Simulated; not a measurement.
# CuO2Ca2Br2, r2SCAN +U: a self-consistent calculation at fixed positions

Program: an electronic-structure code (development build), plane waves with its own PAW datasets. The cell is strained, with displaced atoms. It was generated, and needn't be a real material.

## Input

Lengths are in Å, energies in eV and positions fractional. Keys for the starting density, mixing and convergence are left out.

```yaml
crystal:
  lattice:
    - [0.006768, 3.902629, -0.011376]
    - [3.677516, 0.006768, -0.061036]
    - [1.978105, 1.98004, -8.598838]
  atoms:
    - { symbol: Cu, position: [0.946665, 0.009157, 0.002256] }
    - { symbol: O, position: [0.500327, 0.011571, 0.995274] }
    - { symbol: O, position: [0.998577, 0.486476, 0.999668] }
    - { symbol: Ca, position: [0.43802, 0.443735, 0.164337] }
    - { symbol: Ca, position: [0.568758, 0.590022, 0.814197] }
    - { symbol: Br, position: [0.18675, 0.145425, 0.661703] }
    - { symbol: Br, position: [0.83859, 0.811644, 0.338974] }
kpoints:
  mp_grid: { grid: [5, 5, 2], shift: [0.5, 0.5, 0.5] }
magnetization:
  spin_polarized: false
scf:
  occupations: { method: fermi_dirac }
  lower_state_search: "off"
hamiltonian:
  pseudopotentials: { kind: paw }
  xc: r2scan
  hubbard:
    projectors: all-electron-ortho-atomic
    sites: [{ species: Br, l: p, u_eff: 6.88 }]
basis:
  ecutwfc: 500
```

## Result

- Free energy: -17004.9695 eV per cell, -2429.2814 eV per atom (its zero depends on the PAW datasets)
- Energy extrapolated to zero smearing: -17004.9461 eV per cell
- Valence electrons: 65
- k-points at the start of the run: 25
- Spin: not polarised

Electrons near each atom are the smooth valence density's integral over a sphere (radii in Å: Cu 1.40, O 0.95, Ca 1.40, Br 1.40). The spheres may overlap, only waves up to 11 Å⁻¹ are summed, and the values aren't ionic charges.

| Atom | Electrons |
|---|---|
| Cu 1 | 19.85 |
| O 2 | 5.81 |
| O 3 | 5.81 |
| Ca 4 | 8.57 |
| Ca 5 | 8.50 |
| Br 6 | 6.26 |
| Br 7 | 6.24 |

Eigenvalues of the Hubbard occupation matrices (for one spin):

- Br 6 4p: 0.96 0.97 0.97
- Br 7 4p: 0.96 0.97 0.97

Long-wave Fourier components of the smooth valence density, as its integral over the cell times exp(-iG·r), in electrons:

| h k l | d, Å | Re | Im |
|---|---|---|---|
| 0 0 1 | 8.559 | 31.3 | 0.46 |
| 0 0 2 | 4.279 | 14.7 | -1.20 |
| 1 0 1 | 3.810 | 9.05 | 4.08 |
| 1 0 0 | 3.800 | 6.58 | 5.20 |
| 0 1 1 | 3.618 | 8.90 | -0.85 |
| 0 1 0 | 3.570 | 7.93 | 0.06 |
| 1 0 2 | 3.230 | 9.99 | 5.17 |
| 1 0 -1 | 3.213 | 6.52 | 5.88 |
| 0 1 2 | 3.137 | 10.3 | -2.53 |
| 0 1 -1 | 3.046 | 8.31 | -2.31 |
| 0 0 3 | 2.853 | 17.7 | -2.39 |
| 1 1 1 | 2.680 | 19.3 | 3.03 |
| 1 -1 0 | 2.671 | 18.8 | 5.17 |
| 1 0 3 | 2.581 | 24.4 | 5.12 |

This state isn't known to be the ground state.
